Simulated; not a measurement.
# TiSe2Hf, PBEsol with spin-orbit coupling: a self-consistent calculation at fixed positions

Program: an electronic-structure code (development build), plane waves with its own PAW datasets. The cell is a known structure type with other elements put in, at an estimated volume. It was generated, and needn't be a real material.

## Input

Lengths are in Å, energies in eV and positions fractional. Keys for the starting density, mixing and convergence are left out.

```yaml
crystal:
  lattice:
    - [3.741535, 0.0, 0.0]
    - [-1.870767, 3.240266, 0.0]
    - [0.0, 0.0, 6.256825]
  atoms:
    - { symbol: Ti, position: [0.0, 0.0, 0.0] }
    - { symbol: Se, position: [0.3333, 0.6667, 0.25] }
    - { symbol: Se, position: [0.6667, 0.3333, 0.75] }
    - { symbol: Hf, position: [0.0, 0.0, 0.5] }
kpoints:
  mp_grid: { grid: [6, 6, 3], shift: [0.0, 0.0, 0.0] }
magnetization:
  noncollinear: true
  spin_orbit: true
scf:
  occupations: { method: fermi_dirac, width: 0.1328 }
hamiltonian:
  pseudopotentials: { kind: paw_fr }
  xc: pbesol
basis:
  ecutwfc: 420
```

## Result

- Free energy: -28943.1262 eV per cell, -7235.7815 eV per atom (its zero depends on the PAW datasets)
- Energy extrapolated to zero smearing: -28943.0281 eV per cell
- Valence electrons: 70
- k-points at the start of the run: 34
- Spin: spinor wavefunctions, with every site's spin moment under 0.01 μB

Electrons near each atom are the smooth valence density's integral over a sphere (radii in Å: Ti 1.40, Se 1.40, Hf 1.40). The spheres may overlap, only waves up to 11 Å⁻¹ are summed, and the values aren't ionic charges.

| Atom | Electrons |
|---|---|
| Ti 1 | 10.93 |
| Se 2 | 15.37 |
| Se 3 | 15.37 |
| Hf 4 | 24.19 |

Long-wave Fourier components of the smooth valence density, as its integral over the cell times exp(-iG·r), in electrons:

| h k l | d, Å | Re | Im |
|---|---|---|---|
| 0 0 1 | 6.257 | -12.8 | 0.00 |
| 0 1 0 | 3.240 | 14.6 | 0.00 |
| 1 0 0 | 3.240 | 14.6 | 0.00 |
| 1 -1 0 | 3.240 | 14.6 | 0.00 |
| 0 0 2 | 3.128 | 2.96 | 0.00 |
| 0 1 1 | 2.877 | 8.46 | 0.00 |
| 0 1 -1 | 2.877 | -28.1 | 0.00 |
| 1 0 1 | 2.877 | -28.1 | 0.00 |
| 1 0 -1 | 2.877 | 8.46 | 0.00 |
| 1 -1 1 | 2.877 | 8.45 | 0.00 |
| 1 -1 -1 | 2.877 | -28.1 | 0.00 |
| 0 1 2 | 2.251 | 27.9 | 0.00 |
| 0 1 -2 | 2.251 | 28.0 | 0.00 |
| 1 0 2 | 2.251 | 28.0 | 0.00 |

This state isn't known to be the ground state.
